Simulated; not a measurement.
# Zn2Bi2, a composed functional: a self-consistent calculation at fixed positions

Program: an electronic-structure code (development build), plane waves with its own PAW datasets. The cell is a crystal's, with a point defect. It was generated, and needn't be a real material.

## Input

Lengths are in Å, energies in eV and positions fractional. Keys for the starting density, mixing and convergence are left out.

```yaml
crystal:
  lattice:
    - [2.26376, 3.651786, -0.127184]
    - [-2.304023, 3.675032, -0.123883]
    - [-0.005322, -0.233681, 7.139969]
  atoms:
    - { symbol: Zn, position: [0.354778, 0.341894, 0.347401] }
    - { symbol: Bi, position: [0.729979, 0.676463, 0.866216] }
    - { symbol: Zn, position: [0.327288, 0.31065, 0.022258] }
    - { symbol: Bi, position: [0.662116, 0.652018, 0.510478] }
kpoints:
  mp_grid: { grid: [5, 5, 3], shift: [0.5, 0.0, 0.0] }
magnetization:
  spin_polarized: false
scf:
  occupations: { method: fermi_dirac }
  lower_state_search: "off"
hamiltonian:
  pseudopotentials: { kind: paw }
  xc: { exchange: r2scan, correlation: pbesol }
basis:
  ecutwfc: 500
```

## Result

- Free energy: -31510.4382 eV per cell, -7877.6096 eV per atom (its zero depends on the PAW datasets)
- Energy extrapolated to zero smearing: -31510.3985 eV per cell
- Valence electrons: 54
- k-points at the start of the run: 38
- Spin: not polarised

Electrons near each atom are the smooth valence density's integral over a sphere (radii in Å: Zn 1.40, Bi 1.40). The spheres may overlap, only waves up to 11 Å⁻¹ are summed, and the values aren't ionic charges.

| Atom | Electrons |
|---|---|
| Zn 1 | 11.30 |
| Bi 2 | 13.05 |
| Zn 3 | 11.27 |
| Bi 4 | 13.05 |

Long-wave Fourier components of the smooth valence density, as its integral over the cell times exp(-iG·r), in electrons:

| h k l | d, Å | Re | Im |
|---|---|---|---|
| 0 0 1 | 7.128 | 0.27 | -0.01 |
| 0 1 0 | 3.893 | -18.9 | 0.24 |
| 1 0 0 | 3.856 | -16.7 | 2.35 |
| 1 1 0 | 3.657 | -20.7 | 1.86 |
| 0 0 2 | 3.564 | 13.9 | 14.1 |
| 0 1 -1 | 3.466 | 16.0 | -7.11 |
| 1 0 -1 | 3.445 | 17.1 | -9.48 |
| 0 1 1 | 3.369 | -11.7 | -4.67 |
| 1 1 -1 | 3.346 | -17.5 | 9.19 |
| 1 0 1 | 3.340 | -11.0 | -1.50 |
| 1 1 1 | 3.169 | 6.29 | 4.15 |
| 0 1 -2 | 2.674 | -3.68 | 5.93 |
| 1 0 -2 | 2.667 | -3.21 | 4.40 |
| 1 1 -2 | 2.642 | -3.69 | 3.67 |

This state isn't known to be the ground state.
